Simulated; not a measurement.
# Eu4O8Zn2, a composed functional: a self-consistent calculation at fixed positions

Program: an electronic-structure code (development build), plane waves with its own PAW datasets. The cell is a known structure type with other elements put in, then strained and with its atoms displaced. It was generated, and needn't be a real material.

## Input

Lengths are in Å, energies in eV and positions fractional. Keys for the starting density, mixing and convergence are left out.

```yaml
crystal:
  lattice:
    - [0.063741, 4.739833, 5.141956]
    - [4.874781, 0.108568, 5.09713]
    - [5.044266, 4.864493, -0.060918]
  atoms:
    - { symbol: Eu, position: [0.598082, 0.633391, 0.637795] }
    - { symbol: Eu, position: [0.096399, 0.632736, 0.65925] }
    - { symbol: Eu, position: [0.627137, 0.614153, 0.134087] }
    - { symbol: Eu, position: [0.640973, 0.098562, 0.632573] }
    - { symbol: O, position: [0.36161, 0.368514, 0.410144] }
    - { symbol: O, position: [0.394619, 0.893294, 0.86439] }
    - { symbol: O, position: [0.376678, 0.40311, 0.862375] }
    - { symbol: O, position: [0.878303, 0.374353, 0.866196] }
    - { symbol: O, position: [0.869301, 0.357536, 0.413504] }
    - { symbol: O, position: [0.890744, 0.860135, 0.873722] }
    - { symbol: O, position: [0.379564, 0.823282, 0.382119] }
    - { symbol: O, position: [0.871533, 0.877972, 0.3846] }
    - { symbol: Zn, position: [0.00693, 0.996614, 0.988588] }
    - { symbol: Zn, position: [0.25381, 0.237979, 0.279364] }
kpoints:
  mp_grid: { grid: [3, 3, 3], shift: [0.5, 0.5, 0.0] }
magnetization:
  spin_polarized: false
scf:
  occupations: { method: fermi_dirac, width: 0.015 }
  lower_state_search: standard
hamiltonian:
  pseudopotentials: { kind: paw }
  xc: { exchange: r2scan, correlation: pbe }
basis:
  ecutwfc: 500
```

## Result

- Free energy: -46302.0431 eV per cell, -3307.2888 eV per atom (its zero depends on the PAW datasets)
- Energy extrapolated to zero smearing: -46302.0431 eV per cell
- Valence electrons: 140
- k-points at the start of the run: 14
- Spin: not polarised

Electrons near each atom are the smooth valence density's integral over a sphere (radii in Å: Eu 1.40, O 0.95, Zn 1.40). The spheres may overlap, only waves up to 11 Å⁻¹ are summed, and the values aren't ionic charges.

| Atom | Electrons |
|---|---|
| Eu 1 | 14.68 |
| Eu 2 | 14.77 |
| Eu 3 | 14.59 |
| Eu 4 | 14.72 |
| O 5 | 5.62 |
| O 6 | 5.67 |
| O 7 | 5.63 |
| O 8 | 5.64 |
| O 9 | 5.62 |
| O 10 | 5.71 |
| O 11 | 5.67 |
| O 12 | 5.62 |
| Zn 13 | 10.90 |
| Zn 14 | 10.78 |

Long-wave Fourier components of the smooth valence density, as its integral over the cell times exp(-iG·r), in electrons:

| h k l | d, Å | Re | Im |
|---|---|---|---|
| 0 0 1 | 5.836 | -11.1 | 16.1 |
| 1 1 1 | 5.746 | -9.98 | -9.16 |
| 1 0 0 | 5.632 | -8.04 | 9.88 |
| 0 1 0 | 5.569 | -7.80 | 12.3 |
| 1 1 0 | 5.149 | 1.06 | -0.38 |
| 0 1 1 | 4.923 | -4.46 | 2.54 |
| 1 0 1 | 4.744 | 0.97 | 2.47 |
| 1 0 -1 | 3.596 | 18.5 | -1.89 |
| 1 2 1 | 3.522 | 18.4 | -8.83 |
| 1 1 2 | 3.501 | 16.8 | -2.56 |
| 0 1 -1 | 3.493 | 17.7 | 2.34 |
| 2 1 1 | 3.485 | 18.1 | -2.90 |
| 1 -1 0 | 3.337 | 18.0 | 2.93 |
| 1 1 -1 | 3.103 | 25.1 | -18.9 |

This state isn't known to be the ground state.
